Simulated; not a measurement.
# V2Cl4, r2SCAN with spin-orbit coupling: a self-consistent calculation at fixed positions

Program: an electronic-structure code (development build), plane waves with its own PAW datasets. The cell is a known structure type with other elements put in, at an estimated volume. It was generated, and needn't be a real material.

## Input

Lengths are in Å, energies in eV and positions fractional. Keys for the starting density, mixing and convergence are left out.

```yaml
crystal:
  lattice:
    - [0.0, 4.208627, 5.975228]
    - [-1.822393, 3.156473, 0.0]
    - [3.644786, 2.104319, -5.975228]
  atoms:
    - { symbol: V, position: [0.0, 0.0, 0.0], spin: 2, spin_axis: [0.4987, 0.28792, -0.81756] }
    - { symbol: V, position: [0.5, 0.0, 0.5], spin: -2, spin_axis: [0.4987, 0.28792, -0.81756] }
    - { symbol: Cl, position: [0.0, 0.5, 0.25] }
    - { symbol: Cl, position: [0.5, 0.5, 0.75] }
    - { symbol: Cl, position: [0.0, 0.5, 0.75] }
    - { symbol: Cl, position: [0.5, 0.5, 0.25] }
kpoints:
  mp_grid: { grid: [4, 6, 3], shift: [0.0, 0.5, 0.5] }
magnetization:
  noncollinear: true
  spin_orbit: true
scf:
  occupations: { method: cold, width: 0.0181 }
hamiltonian:
  pseudopotentials: { kind: paw_fr }
  xc: r2scan
basis:
  ecutwfc: 500
```

## Result

- Free energy: -10174.9984 eV per cell, -1695.8331 eV per atom (its zero depends on the PAW datasets)
- Energy extrapolated to zero smearing: -10174.9984 eV per cell
- Valence electrons: 54
- k-points at the start of the run: 36
- Spin: spinor wavefunctions
- Total spin moment of the cell: about (0.0, 0.0, 0.0) μB

Electrons near each atom are the smooth valence density's integral over a sphere (radii in Å: V 1.40, Cl 1.28). The spheres may overlap, only waves up to 11 Å⁻¹ are summed, and the values aren't ionic charges. The spin moments are the program's own, under a smooth weight round each atom that overlaps its neighbours', so an atom can show some of a neighbour's spin and they needn't add up to the total.

| Atom | Electrons | Spin moment (x, y, z), μB |
|---|---|---|
| V 1 | 11.76 | 1.20, 0.69, -1.96 |
| V 2 | 11.76 | -1.20, -0.69, 1.96 |
| Cl 3 | 6.25 | 0.01, 0.00, -0.01 |
| Cl 4 | 6.25 | -0.01, 0.00, 0.01 |
| Cl 5 | 6.25 | 0.01, 0.00, -0.01 |
| Cl 6 | 6.25 | -0.01, 0.00, 0.01 |

Long-wave Fourier components of the smooth valence density, as the integral over the cell of the density times exp(-iG·r), in electrons:

| h k l | d, Å | Re | Im |
|---|---|---|---|
| 1 0 -1 | 5.975 | 22.5 | 0.00 |
| 1 0 1 | 3.109 | 17.0 | 0.00 |
| 1 1 -1 | 3.109 | 17.0 | 0.00 |
| 1 1 1 | 3.109 | 17.0 | 0.00 |
| 2 0 -2 | 2.988 | 2.78 | 0.00 |
| 0 1 0 | 2.977 | 2.72 | 0.00 |
| 0 0 2 | 2.977 | 2.73 | 0.00 |
| 2 1 0 | 2.977 | 2.72 | 0.00 |
| 2 0 0 | 2.581 | 25.8 | 0.00 |
| 2 1 -2 | 2.581 | 25.8 | 0.00 |
| 0 1 2 | 2.581 | 25.8 | 0.00 |
| 1 -1 -1 | 2.369 | 13.7 | 0.00 |
| 1 0 -3 | 2.369 | 13.7 | 0.00 |
| 3 1 -1 | 2.369 | 13.7 | 0.00 |

This state isn't known to be the ground state.
